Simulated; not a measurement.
# Cr2Se2, PBE +U: a self-consistent calculation at fixed positions

Program: an electronic-structure code (development build), plane waves with its own PAW datasets. The cell is a known structure type with other elements put in, at an estimated volume. It was generated, and needn't be a real material.

## Input

Lengths are in Å, energies in eV and positions fractional. Keys for the starting density, mixing and convergence are left out.

```yaml
crystal:
  lattice:
    - [5.48358539, 2.74179269, 2.74179269]
    - [2.74179269, 5.48358539, 2.74179269]
    - [2.74179269, 2.74179269, 5.48358539]
  atoms:
    - { symbol: Cr, position: [0.0, 0.0, 0.0], spin: 4.0 }
    - { symbol: Cr, position: [0.5, 0.5, 0.5], spin: -4.0 }
    - { symbol: Se, position: [0.25, 0.25, 0.25] }
    - { symbol: Se, position: [0.75, 0.75, 0.75] }
kpoints:
  mp_grid: { grid: [5, 5, 5], shift: [0.0, 0.0, 0.0] }
magnetization:
  spin_polarized: true
scf:
  occupations: { method: fermi_dirac }
hamiltonian:
  pseudopotentials: { kind: paw }
  xc: pbe
  hubbard:
    projectors: all-electron-ortho-atomic
    sites: [{ species: Cr, l: d, u_eff: 5.88 }]
basis:
  ecutwfc: 420
```

## Result

- Free energy: -17690.7339 eV per cell, -4422.6835 eV per atom (its zero depends on the PAW datasets)
- Energy extrapolated to zero smearing: -17690.7054 eV per cell
- Valence electrons: 60
- k-points at the start of the run: 63 (the crystal's symmetry wasn't imposed)
- Spin: collinear
- Total spin moment of the cell: about -8.0 μB

Electrons near each atom are the smooth valence density's integral over a sphere (radii in Å: Cr 1.40, Se 1.40). The spheres may overlap, only waves up to 11 Å⁻¹ are summed, and the values aren't ionic charges. The spin moments are the program's own, from other spheres that don't overlap.

| Atom | Electrons | Spin moment, μB |
|---|---|---|
| Cr 1 | 12.92 | -4.00 |
| Cr 2 | 12.92 | -4.00 |
| Se 3 | 15.08 | 0.38 |
| Se 4 | 15.08 | 0.38 |

Long-wave Fourier components of the smooth valence density, as the integral over the cell of the density times exp(-iG·r), in electrons:

| h k l | d, Å | Re | Im |
|---|---|---|---|
| 0 1 1 | 3.166 | -3.10 | 0.00 |
| 1 0 1 | 3.166 | -3.10 | 0.00 |
| 1 1 0 | 3.166 | -3.10 | 0.00 |
| 2 2 2 | 3.166 | -3.09 | 0.00 |
| 1 2 1 | 2.742 | 38.2 | 0.00 |
| 1 1 2 | 2.742 | 38.2 | 0.00 |
| 2 1 1 | 2.742 | 38.2 | 0.00 |
| 1 -1 0 | 1.939 | 28.1 | 0.00 |
| 0 1 -1 | 1.939 | 28.1 | 0.00 |
| 1 0 -1 | 1.939 | 28.1 | 0.00 |
| 2 3 3 | 1.939 | 28.1 | 0.00 |
| 3 3 2 | 1.939 | 28.1 | 0.00 |
| 3 2 3 | 1.939 | 28.1 | 0.00 |
| 0 2 0 | 1.653 | -1.92 | 0.00 |

This state isn't known to be the ground state.
